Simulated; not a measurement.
# Si4As8, a composed functional: a self-consistent calculation at fixed positions

Program: an electronic-structure code (development build), plane waves with its own PAW datasets. The cell matches entry 1535843 of the Crystallography Open Database, at 0.982 times its volume per atom.

## Input

Lengths are in Å, energies in eV and positions fractional. Keys for the starting density, mixing and convergence are left out.

```yaml
crystal:
  lattice:
    - [5.98685412, 0.0, 0.0]
    - [0.0, 5.98685412, 0.0]
    - [0.0, 0.0, 5.98685412]
  atoms:
    - { symbol: Si, position: [0.0, 0.0, 0.0] }
    - { symbol: Si, position: [0.5, 0.0, 0.5] }
    - { symbol: Si, position: [0.5, 0.5, 0.0] }
    - { symbol: Si, position: [0.0, 0.5, 0.5] }
    - { symbol: As, position: [0.3842, 0.3842, 0.3842] }
    - { symbol: As, position: [0.1158, 0.6158, 0.8842] }
    - { symbol: As, position: [0.8842, 0.1158, 0.6158] }
    - { symbol: As, position: [0.6158, 0.8842, 0.1158] }
    - { symbol: As, position: [0.6158, 0.6158, 0.6158] }
    - { symbol: As, position: [0.8842, 0.3842, 0.1158] }
    - { symbol: As, position: [0.1158, 0.8842, 0.3842] }
    - { symbol: As, position: [0.3842, 0.1158, 0.8842] }
kpoints:
  mp_grid: { grid: [3, 3, 3], shift: [0.5, 0.5, 0.5] }
magnetization:
  spin_polarized: false
scf:
  occupations: { method: fermi_dirac }
  lower_state_search: "off"
hamiltonian:
  pseudopotentials: { kind: paw }
  xc: { exchange: r2scan, correlation: pbesol }
basis:
  ecutwfc: 500
```

## Result

- Free energy: -41526.8110 eV per cell, -3460.5676 eV per atom (its zero depends on the PAW datasets)
- Energy extrapolated to zero smearing: -41526.7798 eV per cell
- Valence electrons: 136
- k-points at the start of the run: 4
- Spin: not polarised

Electrons near each atom are the smooth valence density's integral over a sphere (radii in Å: Si 1.40, As 1.40). The spheres may overlap, only waves up to 11 Å⁻¹ are summed, and the values aren't ionic charges.

| Atom | Electrons |
|---|---|
| Si 1 | 3.50 |
| Si 2 | 3.50 |
| Si 3 | 3.50 |
| Si 4 | 3.50 |
| As 5 | 14.30 |
| As 6 | 14.30 |
| As 7 | 14.30 |
| As 8 | 14.30 |
| As 9 | 14.30 |
| As 10 | 14.30 |
| As 11 | 14.30 |
| As 12 | 14.30 |

Long-wave Fourier components of the smooth valence density, as its integral over the cell times exp(-iG·r), in electrons:

| h k l | d, Å | Re | Im |
|---|---|---|---|
| 1 1 1 | 3.457 | -30.5 | 0.00 |
| 1 1 -1 | 3.457 | -30.5 | 0.00 |
| 1 -1 1 | 3.457 | -30.5 | 0.00 |
| 1 -1 -1 | 3.457 | -30.5 | 0.00 |
| 0 0 2 | 2.993 | 13.5 | 0.00 |
| 0 2 0 | 2.993 | 13.5 | 0.00 |
| 2 0 0 | 2.993 | 13.5 | 0.00 |
| 0 2 1 | 2.677 | 49.3 | 0.00 |
| 0 2 -1 | 2.677 | -49.3 | 0.00 |
| 1 0 2 | 2.677 | 49.3 | 0.00 |
| 1 0 -2 | 2.677 | -49.3 | 0.00 |
| 2 1 0 | 2.677 | 49.3 | 0.00 |
| 2 -1 0 | 2.677 | -49.3 | 0.00 |
| 1 1 2 | 2.444 | -34.2 | 0.00 |

This state isn't known to be the ground state.
